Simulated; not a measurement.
# La2O6Co2, r2SCAN +U: a self-consistent calculation at fixed positions

Program: an electronic-structure code (development build), plane waves with its own PAW datasets. The cell matches entry 1530874 of the Crystallography Open Database, at 1.044 times its volume per atom.

## Input

Lengths are in Å, energies in eV and positions fractional. Keys for the starting density, mixing and convergence are left out.

```yaml
crystal:
  lattice:
    - [5.41902, 0.0, 0.0]
    - [2.628016, 4.739127, 0.0]
    - [2.628016, 1.547712, 4.479274]
  atoms:
    - { symbol: La, position: [0.25, 0.25, 0.25] }
    - { symbol: La, position: [0.75, 0.75, 0.75] }
    - { symbol: O, position: [0.1978, 0.3021, 0.75] }
    - { symbol: O, position: [0.75, 0.1978, 0.3021] }
    - { symbol: O, position: [0.3021, 0.75, 0.1978] }
    - { symbol: O, position: [0.8022, 0.6979, 0.25] }
    - { symbol: O, position: [0.25, 0.8022, 0.6979] }
    - { symbol: O, position: [0.6979, 0.25, 0.8022] }
    - { symbol: Co, position: [0.0, 0.0, 0.0] }
    - { symbol: Co, position: [0.5, 0.5, 0.5] }
kpoints:
  mp_grid: { grid: [4, 4, 4], shift: [0.0, 0.0, 0.0] }
magnetization:
  spin_polarized: true
scf:
  occupations: { method: fermi_dirac }
hamiltonian:
  pseudopotentials: { kind: paw }
  xc: r2scan
  hubbard:
    projectors: all-electron-ortho-atomic
    sites: [{ species: Co, l: d, u: 4.05, j: 0.72 }]
    double_counting: amf
basis:
  ecutwfc: 500
```

## Result

- Free energy: -26218.5531 eV per cell, -2621.8553 eV per atom (its zero depends on the PAW datasets)
- Energy extrapolated to zero smearing: -26218.5531 eV per cell
- Valence electrons: 92
- k-points at the start of the run: 14
- Spin: collinear
- Total spin moment of the cell: about 0.0 μB

Electrons near each atom are the smooth valence density's integral over a sphere (radii in Å: La 1.40, O 0.95, Co 1.39). The spheres may overlap, only waves up to 11 Å⁻¹ are summed, and the values aren't ionic charges. The spin moments are the program's own, from other spheres that don't overlap.

| Atom | Electrons | Spin moment, μB |
|---|---|---|
| La 1 | 8.13 | 0.00 |
| La 2 | 8.13 | 0.00 |
| O 3 | 5.76 | -0.02 |
| O 4 | 5.76 | -0.02 |
| O 5 | 5.76 | -0.02 |
| O 6 | 5.76 | -0.02 |
| O 7 | 5.76 | -0.02 |
| O 8 | 5.76 | -0.02 |
| Co 9 | 17.36 | 0.07 |
| Co 10 | 17.35 | 0.07 |

Long-wave Fourier components of the smooth valence density, as its integral over the cell times exp(-iG·r), in electrons:

| h k l | d, Å | Re | Im |
|---|---|---|---|
| 1 1 1 | 4.391 | 0.02 | 0.00 |
| 1 0 1 | 3.860 | 25.2 | 0.00 |
| 1 1 0 | 3.860 | 25.2 | 0.00 |
| 0 1 1 | 3.860 | 25.2 | 0.00 |
| 0 1 -1 | 2.750 | 20.9 | 0.00 |
| 1 -1 0 | 2.750 | 20.9 | 0.00 |
| 1 0 -1 | 2.750 | 20.9 | 0.00 |
| 1 2 1 | 2.709 | 22.4 | 0.00 |
| 1 1 2 | 2.709 | 22.4 | 0.00 |
| 2 1 1 | 2.709 | 22.4 | 0.00 |
| 0 2 1 | 2.331 | -9.29 | 0.00 |
| 1 2 0 | 2.331 | 9.28 | 0.00 |
| 2 0 1 | 2.331 | 9.28 | 0.00 |
| 0 1 2 | 2.331 | 9.28 | 0.00 |

A later search on this cell and these settings reached a state 3.3 meV per atom lower, so the state above isn't the ground state.
